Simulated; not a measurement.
# Mn2C2O6, PBE: a self-consistent calculation at fixed positions

Program: an electronic-structure code (development build), plane waves with its own PAW datasets. The cell is strained, with displaced atoms. It was generated, and needn't be a real material.

## Input

Lengths are in Å, energies in eV and positions fractional. Keys for the starting density, mixing and convergence are left out.

```yaml
crystal:
  lattice:
    - [4.917608, 0.003118, -0.005835]
    - [-2.456103, 4.263741, 0.006299]
    - [-0.008174, -2.839265, 5.378538]
  atoms:
    - { symbol: Mn, position: [0.008931, 0.995769, 0.020047] }
    - { symbol: Mn, position: [0.504329, 0.030603, 0.51783] }
    - { symbol: C, position: [0.241284, 0.52717, 0.748354] }
    - { symbol: C, position: [0.70974, 0.490057, 0.247767] }
    - { symbol: O, position: [0.548038, 0.520364, 0.768852] }
    - { symbol: O, position: [0.261748, 0.78439, 0.733154] }
    - { symbol: O, position: [0.999846, 0.215859, 0.734019] }
    - { symbol: O, position: [0.481901, 0.516745, 0.258254] }
    - { symbol: O, position: [0.746755, 0.229847, 0.259102] }
    - { symbol: O, position: [0.010666, 0.810738, 0.236815] }
kpoints:
  mp_grid: { grid: [5, 5, 4], shift: [0.0, 0.0, 0.0] }
magnetization:
  spin_polarized: false
scf:
  occupations: { method: tetrahedron }
hamiltonian:
  pseudopotentials: { kind: paw }
  xc: pbe
basis:
  ecutwfc: 420
```

## Result

- Free energy: -11695.1597 eV per cell, -1169.5160 eV per atom (its zero depends on the PAW datasets)
- Valence electrons: 74
- k-points at the start of the run: 51
- Spin: not polarised

Electrons near each atom are the smooth valence density's integral over a sphere (radii in Å: Mn 1.40, C 1.06, O 0.95). The spheres may overlap, only waves up to 11 Å⁻¹ are summed, and the values aren't ionic charges.

| Atom | Electrons |
|---|---|
| Mn 1 | 14.30 |
| Mn 2 | 14.04 |
| C 3 | 5.12 |
| C 4 | 5.24 |
| O 5 | 5.64 |
| O 6 | 5.93 |
| O 7 | 5.77 |
| O 8 | 6.04 |
| O 9 | 5.73 |
| O 10 | 5.66 |

Long-wave Fourier components of the smooth valence density, as its integral over the cell times exp(-iG·r), in electrons:

| h k l | d, Å | Re | Im |
|---|---|---|---|
| 0 0 1 | 5.381 | -0.64 | -0.22 |
| 0 1 -1 | 4.122 | 0.44 | 3.89 |
| 1 0 0 | 4.120 | -0.75 | 0.26 |
| 1 -1 0 | 4.120 | 2.62 | -2.84 |
| 0 1 0 | 3.774 | 12.8 | -0.80 |
| 1 0 -1 | 3.771 | 10.4 | 1.65 |
| 1 -1 1 | 3.762 | 12.8 | -4.20 |
| 1 -1 -1 | 2.933 | 30.4 | 3.50 |
| 0 1 -2 | 2.929 | 27.3 | 4.23 |
| 1 0 1 | 2.929 | 30.1 | -2.32 |
| 0 0 2 | 2.690 | -8.83 | -5.22 |
| 0 1 1 | 2.576 | -0.71 | 2.27 |
| 1 0 -2 | 2.575 | 2.08 | 2.25 |
| 1 -1 2 | 2.569 | -2.34 | -1.33 |

This state isn't known to be the ground state.
